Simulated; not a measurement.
# Ga2Cr4O8, a composed functional +U: a self-consistent calculation at fixed positions

Program: an electronic-structure code (development build), plane waves with its own PAW datasets. The cell is a known structure type with other elements put in, then strained and with its atoms displaced. It was generated, and needn't be a real material.

## Input

Lengths are in Å, energies in eV and positions fractional. Keys for the starting density, mixing and convergence are left out.

```yaml
crystal:
  lattice:
    - [0.011024, 4.175467, 4.051181]
    - [4.195761, -0.076454, 4.138659]
    - [4.168138, 4.235321, -0.048831]
  atoms:
    - { symbol: Ga, position: [0.996643, 0.998132, 0.015811] }
    - { symbol: Ga, position: [0.233299, 0.257882, 0.240138] }
    - { symbol: Cr, position: [0.650116, 0.624698, 0.593097], spin: 3.0 }
    - { symbol: Cr, position: [0.164978, 0.615616, 0.606661], spin: -3.0 }
    - { symbol: Cr, position: [0.61184, 0.639548, 0.129978], spin: 3.0 }
    - { symbol: Cr, position: [0.612957, 0.127161, 0.636864], spin: 3.0 }
    - { symbol: O, position: [0.400588, 0.388846, 0.371712] }
    - { symbol: O, position: [0.416199, 0.885612, 0.86106] }
    - { symbol: O, position: [0.393709, 0.39194, 0.842371] }
    - { symbol: O, position: [0.839178, 0.436903, 0.880469] }
    - { symbol: O, position: [0.823535, 0.40084, 0.402314] }
    - { symbol: O, position: [0.862534, 0.855162, 0.869197] }
    - { symbol: O, position: [0.385157, 0.824764, 0.38611] }
    - { symbol: O, position: [0.84148, 0.857724, 0.405909] }
kpoints:
  mp_grid: { grid: [4, 4, 4], shift: [0.0, 0.5, 0.0] }
magnetization:
  spin_polarized: true
scf:
  occupations: { method: fermi_dirac }
hamiltonian:
  pseudopotentials: { kind: paw }
  xc: { exchange: { slater: 0.31, b88: 0.69 }, correlation: pbe }
  hubbard:
    sites: [{ species: Cr, l: d, u_eff: 1.8 }]
    projectors: all-electron-ortho-atomic
basis:
  ecutwfc: 420
```

## Result

- Free energy: -25434.0144 eV per cell, -1816.7153 eV per atom (its zero depends on the PAW datasets)
- Energy extrapolated to zero smearing: -25433.9449 eV per cell
- Valence electrons: 130
- k-points at the start of the run: 32
- Spin: collinear
- Total spin moment of the cell: about 5.9 μB

Electrons near each atom are the smooth valence density's integral over a sphere (radii in Å: Ga 1.40, Cr 1.40, O 0.95). The spheres may overlap, only waves up to 11 Å⁻¹ are summed, and the values aren't ionic charges. The spin moments are the program's own, from other spheres that don't overlap.

| Atom | Electrons | Spin moment, μB |
|---|---|---|
| Ga 1 | 12.34 | 0.02 |
| Ga 2 | 12.35 | -0.01 |
| Cr 3 | 14.86 | 2.14 |
| Cr 4 | 14.32 | -2.25 |
| Cr 5 | 14.66 | 2.24 |
| Cr 6 | 14.22 | 2.34 |
| O 7 | 5.76 | -0.02 |
| O 8 | 5.77 | 0.02 |
| O 9 | 5.76 | -0.01 |
| O 10 | 5.70 | 0.00 |
| O 11 | 5.84 | 0.01 |
| O 12 | 5.71 | 0.01 |
| O 13 | 5.86 | -0.02 |
| O 14 | 5.79 | 0.01 |

Long-wave Fourier components of the smooth valence density, as its integral over the cell times exp(-iG·r), in electrons:

| h k l | d, Å | Re | Im |
|---|---|---|---|
| 0 1 0 | 4.899 | -10.5 | 10.5 |
| 0 0 1 | 4.856 | -9.54 | 4.78 |
| 1 1 1 | 4.781 | -11.9 | -8.25 |
| 1 0 0 | 4.764 | -12.1 | 9.10 |
| 1 0 1 | 4.242 | 1.81 | -2.66 |
| 0 1 1 | 4.176 | 6.70 | -0.56 |
| 1 1 0 | 4.118 | -1.01 | -0.43 |
| 0 1 -1 | 3.004 | 18.6 | -3.22 |
| 1 -1 0 | 2.982 | 19.7 | 1.32 |
| 1 1 2 | 2.970 | 17.9 | -4.75 |
| 1 2 1 | 2.946 | 19.0 | -2.93 |
| 1 0 -1 | 2.919 | 18.8 | 1.47 |
| 2 1 1 | 2.908 | 18.9 | 9.06 |
| 1 -1 1 | 2.576 | 22.0 | -21.7 |

This state isn't known to be the ground state.
